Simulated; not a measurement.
# Hg2Co4Pr2, PBE: a self-consistent calculation at fixed positions

Program: an electronic-structure code (development build), plane waves with its own PAW datasets. The cell is a known structure type with other elements put in, then strained and with its atoms displaced. It was generated, and needn't be a real material.

## Input

Lengths are in Å, energies in eV and positions fractional. Keys for the starting density, mixing and convergence are left out.

```yaml
crystal:
  lattice:
    - [5.169834, -0.099873, -0.084483]
    - [-0.080419, 4.218474, 0.012402]
    - [-0.115426, 0.021043, 7.344834]
  atoms:
    - { symbol: Hg, position: [0.239128, 0.041959, 0.858999] }
    - { symbol: Hg, position: [0.755175, 0.98717, 0.111055] }
    - { symbol: Co, position: [0.971348, 0.482073, 0.993087] }
    - { symbol: Co, position: [0.488067, 0.534112, 0.004269] }
    - { symbol: Co, position: [0.246426, 0.529444, 0.690089] }
    - { symbol: Co, position: [0.756381, 0.527414, 0.297795] }
    - { symbol: Pr, position: [0.244594, 0.991661, 0.319008] }
    - { symbol: Pr, position: [0.732351, 0.994004, 0.705996] }
kpoints:
  mp_grid: { grid: [4, 4, 3], shift: [0.0, 0.5, 0.0] }
magnetization:
  spin_polarized: true
scf:
  occupations: { method: methfessel_paxton, width: 0.1049 }
hamiltonian:
  pseudopotentials: { kind: paw }
  xc: pbe
basis:
  ecutwfc: 420
```

## Result

- Free energy: -61997.4253 eV per cell, -7749.6782 eV per atom (its zero depends on the PAW datasets)
- Energy extrapolated to zero smearing: -61997.4258 eV per cell
- Valence electrons: 134
- k-points at the start of the run: 24
- Spin: collinear
- Total spin moment of the cell: about 0.1 μB

Electrons near each atom are the smooth valence density's integral over a sphere (radii in Å: Hg 1.40, Co 1.39, Pr 1.40). The spheres may overlap, only waves up to 11 Å⁻¹ are summed, and the values aren't ionic charges. The spin moments are the program's own, from other spheres that don't overlap.

| Atom | Electrons | Spin moment, μB |
|---|---|---|
| Hg 1 | 19.02 | 0.00 |
| Hg 2 | 19.06 | 0.01 |
| Co 3 | 16.70 | 1.40 |
| Co 4 | 16.72 | 1.41 |
| Co 5 | 16.53 | 1.44 |
| Co 6 | 16.50 | 1.51 |
| Pr 7 | 10.37 | -2.28 |
| Pr 8 | 10.50 | -2.21 |

Long-wave Fourier components of the smooth valence density, as its integral over the cell times exp(-iG·r), in electrons:

| h k l | d, Å | Re | Im |
|---|---|---|---|
| 0 0 1 | 7.342 | 39.4 | 2.90 |
| 1 0 0 | 5.165 | 1.73 | 1.57 |
| 1 0 -1 | 4.289 | -33.2 | 5.82 |
| 0 1 0 | 4.216 | -10.2 | 4.58 |
| 1 0 1 | 4.162 | 34.4 | 5.95 |
| 0 0 2 | 3.671 | -5.14 | 0.47 |
| 0 1 1 | 3.664 | 0.51 | 0.09 |
| 0 1 -1 | 3.648 | -7.04 | -4.07 |
| 1 -1 0 | 3.329 | 3.85 | 3.40 |
| 1 1 0 | 3.207 | -3.76 | -5.29 |
| 1 -1 -1 | 3.060 | 20.7 | 7.83 |
| 1 0 -2 | 3.038 | -16.4 | 0.93 |
| 1 -1 1 | 3.005 | -12.8 | 1.87 |
| 1 1 -1 | 2.956 | 14.4 | -4.56 |

This state isn't known to be the ground state. An open f shell has many self-consistent states, and a run often ends in a higher one.
